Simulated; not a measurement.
# Ru2Se4, r2SCAN: a self-consistent calculation at fixed positions

Program: an electronic-structure code (development build), plane waves with its own PAW datasets. The cell is a known structure type with other elements put in, at an estimated volume. It was generated, and needn't be a real material.

## Input

Lengths are in Å, energies in eV and positions fractional. Keys for the starting density, mixing and convergence are left out.

```yaml
crystal:
  lattice:
    - [4.884786, 0.0, 0.0]
    - [0.0, 5.912054, 0.0]
    - [0.0, 0.0, 3.703446]
  atoms:
    - { symbol: Ru, position: [0.0, 0.0, 0.0] }
    - { symbol: Ru, position: [0.5, 0.5, 0.5] }
    - { symbol: Se, position: [0.2181, 0.3676, 0.0] }
    - { symbol: Se, position: [0.7819, 0.6324, 0.0] }
    - { symbol: Se, position: [0.7181, 0.1324, 0.5] }
    - { symbol: Se, position: [0.2819, 0.8676, 0.5] }
kpoints:
  mp_grid: { grid: [4, 3, 5], shift: [0.5, 0.0, 0.0] }
magnetization:
  spin_polarized: false
scf:
  occupations: { method: fermi_dirac }
  lower_state_search: "off"
hamiltonian:
  pseudopotentials: { kind: paw }
  xc: r2scan
basis:
  ecutwfc: 500
```

## Result

- Free energy: -33696.8363 eV per cell, -5616.1394 eV per atom (its zero depends on the PAW datasets)
- Energy extrapolated to zero smearing: -33696.8344 eV per cell
- Valence electrons: 96
- k-points at the start of the run: 12
- Spin: not polarised

Electrons near each atom are the smooth valence density's integral over a sphere (radii in Å: Ru 1.40, Se 1.40). The spheres may overlap, only waves up to 11 Å⁻¹ are summed, and the values aren't ionic charges.

| Atom | Electrons |
|---|---|
| Ru 1 | 15.53 |
| Ru 2 | 15.53 |
| Se 3 | 15.27 |
| Se 4 | 15.27 |
| Se 5 | 15.27 |
| Se 6 | 15.27 |

Long-wave Fourier components of the smooth valence density, as the integral over the cell of the density times exp(-iG·r), in electrons:

| h k l | d, Å | Re | Im |
|---|---|---|---|
| 1 1 0 | 3.766 | 16.4 | 0.00 |
| 1 -1 0 | 3.766 | 16.4 | 0.00 |
| 0 1 1 | 3.139 | -9.86 | 0.00 |
| 0 1 -1 | 3.139 | -9.86 | 0.00 |
| 0 2 0 | 2.956 | 15.2 | 0.00 |
| 1 0 1 | 2.951 | 27.6 | 0.00 |
| 1 0 -1 | 2.951 | 27.6 | 0.00 |
| 1 1 1 | 2.640 | -28.7 | 0.00 |
| 1 1 -1 | 2.640 | -28.7 | 0.00 |
| 1 -1 1 | 2.640 | 28.7 | 0.00 |
| 1 -1 -1 | 2.640 | 28.7 | 0.00 |
| 1 2 0 | 2.529 | 37.5 | 0.00 |
| 1 -2 0 | 2.529 | -37.5 | 0.00 |
| 2 0 0 | 2.442 | -19.0 | 0.00 |

This state isn't known to be the ground state.
